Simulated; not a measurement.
# Cs2O6H2, PBE with spin-orbit coupling: a self-consistent calculation at fixed positions

Program: an electronic-structure code (development build), plane waves with its own PAW datasets. The cell is a known structure type with other elements put in, at an estimated volume. It was generated, and needn't be a real material.

## Input

Lengths are in Å, energies in eV and positions fractional. Keys for the starting density, mixing and convergence are left out.

```yaml
crystal:
  lattice:
    - [5.714979, 0.0, 0.0]
    - [0.0, 5.224864, 0.0]
    - [0.0, 0.0, 4.838622]
  atoms:
    - { symbol: Cs, position: [0.0, 0.5, 0.6] }
    - { symbol: Cs, position: [0.5, 0.0, 0.4] }
    - { symbol: O, position: [0.0, 0.0, 0.26] }
    - { symbol: O, position: [0.5, 0.5, 0.74] }
    - { symbol: O, position: [0.19, 0.0, 0.87] }
    - { symbol: O, position: [0.81, 0.0, 0.87] }
    - { symbol: O, position: [0.69, 0.5, 0.13] }
    - { symbol: O, position: [0.31, 0.5, 0.13] }
    - { symbol: H, position: [0.0, 0.0, 0.0] }
    - { symbol: H, position: [0.5, 0.5, 0.0] }
kpoints:
  mp_grid: { grid: [3, 4, 4], shift: [0.0, 0.5, 0.5] }
magnetization:
  noncollinear: true
  spin_orbit: true
scf:
  occupations: { method: fermi_dirac, width: 0.0308 }
hamiltonian:
  pseudopotentials: { kind: paw_fr }
  xc: pbe
basis:
  ecutwfc: 420
```

## Result

- Free energy: -14766.9291 eV per cell, -1476.6929 eV per atom (its zero depends on the PAW datasets)
- Energy extrapolated to zero smearing: -14766.8959 eV per cell
- Valence electrons: 56
- k-points at the start of the run: 8
- Spin: spinor wavefunctions, with every site's spin moment under 0.01 μB

Electrons near each atom are the smooth valence density's integral over a sphere (radii in Å: Cs 1.40, O 0.95, H 0.66). The spheres may overlap, only waves up to 11 Å⁻¹ are summed, and the values aren't ionic charges.

| Atom | Electrons |
|---|---|
| Cs 1 | 6.69 |
| Cs 2 | 6.69 |
| O 3 | 5.35 |
| O 4 | 5.35 |
| O 5 | 5.33 |
| O 6 | 5.33 |
| O 7 | 5.33 |
| O 8 | 5.33 |
| H 9 | 0.85 |
| H 10 | 0.85 |

Long-wave Fourier components of the smooth valence density, as its integral over the cell times exp(-iG·r), in electrons:

| h k l | d, Å | Re | Im |
|---|---|---|---|
| 0 0 1 | 4.839 | 6.23 | 0.00 |
| 1 1 0 | 3.856 | 9.46 | 0.00 |
| 1 -1 0 | 3.856 | 9.46 | 0.00 |
| 1 0 1 | 3.693 | 0.00 | 0.43 |
| 1 0 -1 | 3.693 | 0.00 | -0.43 |
| 0 1 1 | 3.550 | 0.00 | -0.34 |
| 0 1 -1 | 3.550 | 0.00 | 0.34 |
| 1 1 1 | 3.016 | 9.73 | 0.00 |
| 1 1 -1 | 3.016 | 9.73 | 0.00 |
| 1 -1 1 | 3.016 | 9.73 | 0.00 |
| 1 -1 -1 | 3.016 | 9.73 | 0.00 |
| 2 0 0 | 2.857 | 2.48 | 0.00 |
| 0 2 0 | 2.612 | 27.9 | 0.00 |
| 2 0 1 | 2.461 | -10.0 | 0.00 |

A later search on this cell and these settings reached a state 257 meV per atom lower, so the state above isn't the ground state.
